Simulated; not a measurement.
# Nb2Pt4, RPBE with spin-orbit coupling: a self-consistent calculation at fixed positions

Program: an electronic-structure code (development build), plane waves with its own PAW datasets. The cell is a known structure type with other elements put in, at an estimated volume. It was generated, and needn't be a real material.

## Input

Lengths are in Å, energies in eV and positions fractional. Keys for the starting density, mixing and convergence are left out.

```yaml
crystal:
  lattice:
    - [0.0, 3.656012, 3.656012]
    - [3.656012, 0.0, 3.656012]
    - [3.656012, 3.656012, 0.0]
  atoms:
    - { symbol: Nb, position: [0.0, 0.0, 0.0] }
    - { symbol: Nb, position: [0.25, 0.25, 0.25] }
    - { symbol: Pt, position: [0.625, 0.625, 0.625] }
    - { symbol: Pt, position: [0.125, 0.625, 0.625] }
    - { symbol: Pt, position: [0.625, 0.625, 0.125] }
    - { symbol: Pt, position: [0.625, 0.125, 0.625] }
kpoints:
  mp_grid: { grid: [4, 4, 4], shift: [0.0, 0.0, 0.0] }
magnetization:
  noncollinear: true
  spin_orbit: true
scf:
  occupations: { method: fermi_dirac, width: 0.0902 }
hamiltonian:
  pseudopotentials: { kind: paw_fr }
  xc: rpbe
basis:
  ecutwfc: 420
```

## Result

- Free energy: -59407.3818 eV per cell, -9901.2303 eV per atom (its zero depends on the PAW datasets)
- Energy extrapolated to zero smearing: -59407.2872 eV per cell
- Valence electrons: 98
- k-points at the start of the run: 8
- Spin: spinor wavefunctions, with every site's spin moment under 0.01 μB

Electrons near each atom are the smooth valence density's integral over a sphere (radii in Å: Nb 1.40, Pt 1.40). The spheres may overlap, only waves up to 11 Å⁻¹ are summed, and the values aren't ionic charges.

| Atom | Electrons |
|---|---|
| Nb 1 | 11.09 |
| Nb 2 | 11.09 |
| Pt 3 | 17.35 |
| Pt 4 | 17.35 |
| Pt 5 | 17.35 |
| Pt 6 | 17.35 |

Long-wave Fourier components of the smooth valence density, as the integral over the cell of the density times exp(-iG·r), in electrons:

| h k l | d, Å | Re | Im |
|---|---|---|---|
| 1 1 1 | 4.222 | -10.4 | -10.4 |
| 0 0 1 | 4.222 | -10.4 | 10.4 |
| 0 1 0 | 4.222 | -10.4 | 10.4 |
| 1 0 0 | 4.222 | -10.4 | 10.4 |
| 0 1 -1 | 2.585 | 11.0 | 0.00 |
| 1 0 -1 | 2.585 | 11.0 | 0.00 |
| 1 1 2 | 2.585 | 11.0 | 0.00 |
| 1 2 1 | 2.585 | 11.0 | 0.00 |
| 1 -1 0 | 2.585 | 11.0 | 0.00 |
| 2 1 1 | 2.585 | 11.0 | 0.00 |
| 0 1 2 | 2.205 | 14.9 | 14.9 |
| 0 2 1 | 2.205 | 14.9 | 14.9 |
| 1 0 2 | 2.205 | 14.9 | 14.9 |
| 1 2 0 | 2.205 | 14.9 | 14.9 |

This state isn't known to be the ground state.
